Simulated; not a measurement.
# ScMn2O8K3, r2SCAN: a self-consistent calculation at fixed positions

Program: an electronic-structure code (development build), plane waves with its own PAW datasets. The cell is a known structure type with other elements put in, at an estimated volume. It was generated, and needn't be a real material.

## Input

Lengths are in Å, energies in eV and positions fractional. Keys for the starting density, mixing and convergence are left out.

```yaml
crystal:
  lattice:
    - [5.82889382, 0.0, 0.0]
    - [-2.91444641, 5.04797268, 0.0]
    - [0.0, 0.0, 7.55901468]
  atoms:
    - { symbol: Sc, position: [0.0, 0.0, 0.5] }
    - { symbol: Mn, position: [0.6667, 0.3333, 0.74601] }
    - { symbol: Mn, position: [0.3333, 0.6667, 0.25399] }
    - { symbol: O, position: [0.6667, 0.3333, 0.965] }
    - { symbol: O, position: [0.3333, 0.6667, 0.035] }
    - { symbol: O, position: [0.3402, 0.17011, 0.6665] }
    - { symbol: O, position: [0.82989, 0.17009, 0.6665] }
    - { symbol: O, position: [0.82991, 0.6598, 0.6665] }
    - { symbol: O, position: [0.17011, 0.3402, 0.3335] }
    - { symbol: O, position: [0.17009, 0.82989, 0.3335] }
    - { symbol: O, position: [0.6598, 0.82991, 0.3335] }
    - { symbol: K, position: [0.6667, 0.3333, 0.31028] }
    - { symbol: K, position: [0.3333, 0.6667, 0.68972] }
    - { symbol: K, position: [0.0, 0.0, 0.0] }
kpoints:
  mp_grid: { grid: [4, 4, 3], shift: [0.0, 0.0, 0.5] }
magnetization:
  spin_polarized: false
scf:
  occupations: { method: methfessel_paxton, width: 0.0174 }
  lower_state_search: "off"
hamiltonian:
  pseudopotentials: { kind: paw }
  xc: r2scan
basis:
  ecutwfc: 500
```

## Result

- Free energy: -19132.6458 eV per cell, -1366.6176 eV per atom (its zero depends on the PAW datasets)
- Energy extrapolated to zero smearing: -19132.6457 eV per cell
- Valence electrons: 116
- k-points at the start of the run: 17
- Spin: not polarised

Electrons near each atom are the smooth valence density's integral over a sphere (radii in Å: Sc 1.40, Mn 1.40, O 0.95, K 1.40). The spheres may overlap, only waves up to 11 Å⁻¹ are summed, and the values aren't ionic charges.

| Atom | Electrons |
|---|---|
| Sc 1 | 9.80 |
| Mn 2 | 16.77 |
| Mn 3 | 16.77 |
| O 4 | 5.65 |
| O 5 | 5.65 |
| O 6 | 5.69 |
| O 7 | 5.69 |
| O 8 | 5.69 |
| O 9 | 5.69 |
| O 10 | 5.69 |
| O 11 | 5.69 |
| K 12 | 7.85 |
| K 13 | 7.85 |
| K 14 | 7.79 |

Long-wave Fourier components of the smooth valence density, as its integral over the cell times exp(-iG·r), in electrons:

| h k l | d, Å | Re | Im |
|---|---|---|---|
| 0 0 1 | 7.559 | -14.5 | 0.00 |
| 0 1 0 | 5.048 | -4.97 | 0.00 |
| 1 0 0 | 5.048 | -4.97 | 0.00 |
| 1 -1 0 | 5.048 | -5.00 | 0.00 |
| 0 1 1 | 4.198 | 14.5 | 0.00 |
| 0 1 -1 | 4.198 | -26.7 | 0.00 |
| 1 0 1 | 4.198 | -26.7 | 0.00 |
| 1 0 -1 | 4.198 | 14.5 | 0.00 |
| 1 -1 1 | 4.198 | 14.5 | 0.00 |
| 1 -1 -1 | 4.198 | -26.7 | 0.00 |
| 0 0 2 | 3.780 | -24.2 | 0.00 |
| 0 1 2 | 3.026 | 20.6 | 0.00 |
| 0 1 -2 | 3.026 | 17.8 | 0.00 |
| 1 0 2 | 3.026 | 17.8 | 0.00 |

This state isn't known to be the ground state.
